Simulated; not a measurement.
# Sn4Se4, a composed functional: a self-consistent calculation at fixed positions

Program: an electronic-structure code (development build), plane waves with its own PAW datasets. The cell is strained, with displaced atoms. It was generated, and needn't be a real material.

## Input

Lengths are in Å, energies in eV and positions fractional. Keys for the starting density, mixing and convergence are left out.

```yaml
crystal:
  lattice:
    - [4.411426, 0.002322, 0.000158]
    - [0.006023, 11.44534, 0.002071]
    - [0.000148, 0.00075, 4.142589]
  atoms:
    - { symbol: Sn, position: [0.047213, 0.091147, 0.312734] }
    - { symbol: Sn, position: [0.862989, 0.887522, 0.695137] }
    - { symbol: Sn, position: [0.56238, 0.394157, 0.864285] }
    - { symbol: Sn, position: [0.42448, 0.605125, 0.263188] }
    - { symbol: Se, position: [0.534825, 0.867516, 0.371393] }
    - { symbol: Se, position: [0.463052, 0.133024, 0.759684] }
    - { symbol: Se, position: [0.92749, 0.678674, 0.793125] }
    - { symbol: Se, position: [0.114162, 0.346977, 0.185119] }
kpoints:
  mp_grid: { grid: [4, 2, 4], shift: [0.5, 0.5, 0.5] }
magnetization:
  spin_polarized: false
scf:
  occupations: { method: fermi_dirac }
  lower_state_search: "off"
hamiltonian:
  pseudopotentials: { kind: paw }
  xc: { exchange: rpbe, correlation: lda }
basis:
  ecutwfc: 420
```

## Result

- Free energy: -46409.0397 eV per cell, -5801.1300 eV per atom (its zero depends on the PAW datasets)
- Energy extrapolated to zero smearing: -46409.0218 eV per cell
- Valence electrons: 120
- k-points at the start of the run: 16
- Spin: not polarised

Electrons near each atom are the smooth valence density's integral over a sphere (radii in Å: Sn 1.40, Se 1.40). The spheres may overlap, only waves up to 11 Å⁻¹ are summed, and the values aren't ionic charges.

| Atom | Electrons |
|---|---|
| Sn 1 | 12.12 |
| Sn 2 | 12.96 |
| Sn 3 | 12.22 |
| Sn 4 | 12.03 |
| Se 5 | 15.74 |
| Se 6 | 15.05 |
| Se 7 | 15.13 |
| Se 8 | 15.16 |

Long-wave Fourier components of the smooth valence density, as its integral over the cell times exp(-iG·r), in electrons:

| h k l | d, Å | Re | Im |
|---|---|---|---|
| 0 1 0 | 11.445 | 5.62 | 2.59 |
| 0 2 0 | 5.723 | -4.19 | 3.21 |
| 1 0 0 | 4.411 | -6.00 | 1.08 |
| 0 0 1 | 4.143 | -1.07 | 2.01 |
| 1 1 0 | 4.118 | -17.6 | 8.03 |
| 1 -1 0 | 4.115 | 17.9 | 4.47 |
| 0 1 1 | 3.896 | -24.4 | -7.66 |
| 0 1 -1 | 3.895 | -15.0 | -17.6 |
| 0 3 0 | 3.815 | 5.57 | -7.15 |
| 1 2 0 | 3.496 | -17.4 | -2.99 |
| 1 -2 0 | 3.492 | 3.49 | 1.64 |
| 0 2 1 | 3.356 | 4.64 | -6.73 |
| 0 2 -1 | 3.355 | -11.7 | 5.96 |
| 1 0 1 | 3.020 | -17.5 | -3.88 |

This state isn't known to be the ground state.
